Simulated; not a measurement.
# TlS2Cr, r2SCAN: a self-consistent calculation at fixed positions

Program: an electronic-structure code (development build), plane waves with its own PAW datasets. The cell is strained, with displaced atoms. It was generated, and needn't be a real material.

## Input

Lengths are in Å, energies in eV and positions fractional. Keys for the starting density, mixing and convergence are left out.

```yaml
crystal:
  lattice:
    - [3.656568, -0.037737, -0.002553]
    - [-1.860965, 3.040708, 0.065108]
    - [-1.84445, 1.178364, 7.302843]
  atoms:
    - { symbol: Tl, position: [0.205443, 0.834408, 0.517239] }
    - { symbol: S, position: [0.360163, 0.591527, 0.164236] }
    - { symbol: Cr, position: [0.934635, 0.912881, 0.003067] }
    - { symbol: S, position: [0.691955, 0.45473, 0.847371] }
kpoints:
  mp_grid: { grid: [6, 6, 3], shift: [0.0, 0.0, 0.5] }
magnetization:
  spin_polarized: false
scf:
  occupations: { method: cold, width: 0.097 }
  lower_state_search: "off"
hamiltonian:
  pseudopotentials: { kind: paw }
  xc: r2scan
basis:
  ecutwfc: 500
```

## Result

- Free energy: -16653.5513 eV per cell, -4163.3878 eV per atom (its zero depends on the PAW datasets)
- Energy extrapolated to zero smearing: -16653.5500 eV per cell
- Valence electrons: 39
- k-points at the start of the run: 56
- Spin: not polarised

Electrons near each atom are the smooth valence density's integral over a sphere (radii in Å: Tl 1.40, S 1.32, Cr 1.40). The spheres may overlap, only waves up to 11 Å⁻¹ are summed, and the values aren't ionic charges.

| Atom | Electrons |
|---|---|
| Tl 1 | 11.19 |
| S 2 | 5.44 |
| Cr 3 | 13.93 |
| S 4 | 5.65 |

Long-wave Fourier components of the smooth valence density, as the integral over the cell of the density times exp(-iG·r), in electrons:

| h k l | d, Å | Re | Im |
|---|---|---|---|
| 0 0 1 | 7.275 | 7.23 | 0.76 |
| 0 0 2 | 3.638 | 15.7 | -1.97 |
| 1 -1 -1 | 3.135 | 9.53 | 4.52 |
| 1 0 0 | 3.077 | 7.95 | -2.50 |
| 1 -1 0 | 3.015 | 5.05 | -6.33 |
| 0 1 0 | 2.974 | 6.70 | 11.6 |
| 1 0 -1 | 2.965 | 8.20 | 9.94 |
| 0 1 1 | 2.942 | 3.17 | -0.57 |
| 1 -1 -2 | 2.760 | 1.27 | -6.56 |
| 1 0 1 | 2.719 | 2.76 | 10.4 |
| 0 1 -1 | 2.596 | 1.42 | -0.33 |
| 0 1 2 | 2.534 | 13.7 | 7.66 |
| 1 -1 1 | 2.531 | 15.7 | 2.19 |
| 1 0 -2 | 2.502 | 13.6 | -1.63 |

This state isn't known to be the ground state. Spin polarisation was switched off, and a magnetic state may lie much lower.
